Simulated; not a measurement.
# W2Sr4O12Co2, PBE: a self-consistent calculation at fixed positions

Program: an electronic-structure code (development build), plane waves with its own PAW datasets. The cell is a slab in vacuum. It was generated, and needn't be a real material.

## Input

Lengths are in Å, energies in eV and positions fractional. Keys for the starting density, mixing and convergence are left out.

```yaml
crystal:
  lattice:
    - [5.713438, 0.0, 0.0]
    - [-0.143385, 5.577751, 0.0]
    - [0.0, 0.0, 17.731725]
  atoms:
    - { symbol: W, position: [0.874884, 0.875307, 0.056705] }
    - { symbol: W, position: [0.384485, 0.344875, 0.283236] }
    - { symbol: Sr, position: [0.381245, 0.854321, 0.17068] }
    - { symbol: Sr, position: [0.891783, 0.328599, 0.397993] }
    - { symbol: Sr, position: [0.887117, 0.353, 0.16887] }
    - { symbol: Sr, position: [0.387399, 0.833921, 0.398227] }
    - { symbol: O, position: [0.129695, 0.611361, 0.054693] }
    - { symbol: O, position: [0.630239, 0.089626, 0.281339] }
    - { symbol: O, position: [0.123786, 0.125161, 0.057298] }
    - { symbol: O, position: [0.636644, 0.589333, 0.282135] }
    - { symbol: O, position: [0.616066, 0.12237, 0.059039] }
    - { symbol: O, position: [0.137949, 0.590552, 0.281314] }
    - { symbol: O, position: [0.62833, 0.618152, 0.057014] }
    - { symbol: O, position: [0.133594, 0.095356, 0.283431] }
    - { symbol: O, position: [0.880767, 0.858563, 0.172112] }
    - { symbol: O, position: [0.385399, 0.331546, 0.396924] }
    - { symbol: O, position: [0.378534, 0.353938, 0.168877] }
    - { symbol: O, position: [0.894932, 0.83219, 0.396883] }
    - { symbol: Co, position: [0.376171, 0.36667, 0.056358] }
    - { symbol: Co, position: [0.887388, 0.839197, 0.283333] }
kpoints:
  mp_grid: { grid: [3, 3, 1], shift: [0.5, 0.0, 0.0] }
magnetization:
  spin_polarized: false
scf:
  occupations: { method: fermi_dirac }
  lower_state_search: "off"
hamiltonian:
  pseudopotentials: { kind: paw }
  xc: pbe
basis:
  ecutwfc: 420
```

## Result

- Free energy: -52017.1941 eV per cell, -2600.8597 eV per atom (its zero depends on the PAW datasets)
- Energy extrapolated to zero smearing: -52017.0367 eV per cell
- Valence electrons: 174
- k-points at the start of the run: 5
- Spin: not polarised

Electrons near each atom are the smooth valence density's integral over a sphere (radii in Å: W 1.40, Sr 1.40, O 0.95, Co 1.39). The spheres may overlap, only waves up to 11 Å⁻¹ are summed, and the values aren't ionic charges.

| Atom | Electrons |
|---|---|
| W 1 | 12.49 |
| W 2 | 12.93 |
| Sr 3 | 8.00 |
| Sr 4 | 7.95 |
| Sr 5 | 8.00 |
| Sr 6 | 7.96 |
| O 7 | 5.58 |
| O 8 | 5.67 |
| O 9 | 5.65 |
| O 10 | 5.70 |
| O 11 | 5.61 |
| O 12 | 5.69 |
| O 13 | 5.63 |
| O 14 | 5.70 |
| O 15 | 5.65 |
| O 16 | 5.63 |
| O 17 | 5.67 |
| O 18 | 5.53 |
| Co 19 | 16.93 |
| Co 20 | 17.09 |

Long-wave Fourier components of the smooth valence density, as its integral over the cell times exp(-iG·r), in electrons:

| h k l | d, Å | Re | Im |
|---|---|---|---|
| 0 0 1 | 17.732 | 30.0 | -118 |
| 0 0 2 | 8.866 | -16.0 | -9.71 |
| 0 0 3 | 5.911 | 35.3 | -26.6 |
| 1 0 0 | 5.712 | 0.55 | -1.33 |
| 0 1 0 | 5.578 | -0.60 | -0.60 |
| 1 0 1 | 5.436 | -3.00 | -5.78 |
| 1 0 -1 | 5.436 | -5.09 | -0.97 |
| 0 1 1 | 5.321 | -1.45 | -6.03 |
| 0 1 -1 | 5.321 | -5.50 | -3.35 |
| 1 0 2 | 4.801 | -8.48 | -1.15 |
| 1 0 -2 | 4.801 | -2.80 | -9.11 |
| 0 1 2 | 4.721 | -9.05 | -3.90 |
| 0 1 -2 | 4.721 | 0.02 | -9.56 |
| 0 0 4 | 4.433 | 7.03 | -43.9 |

This state isn't known to be the ground state.
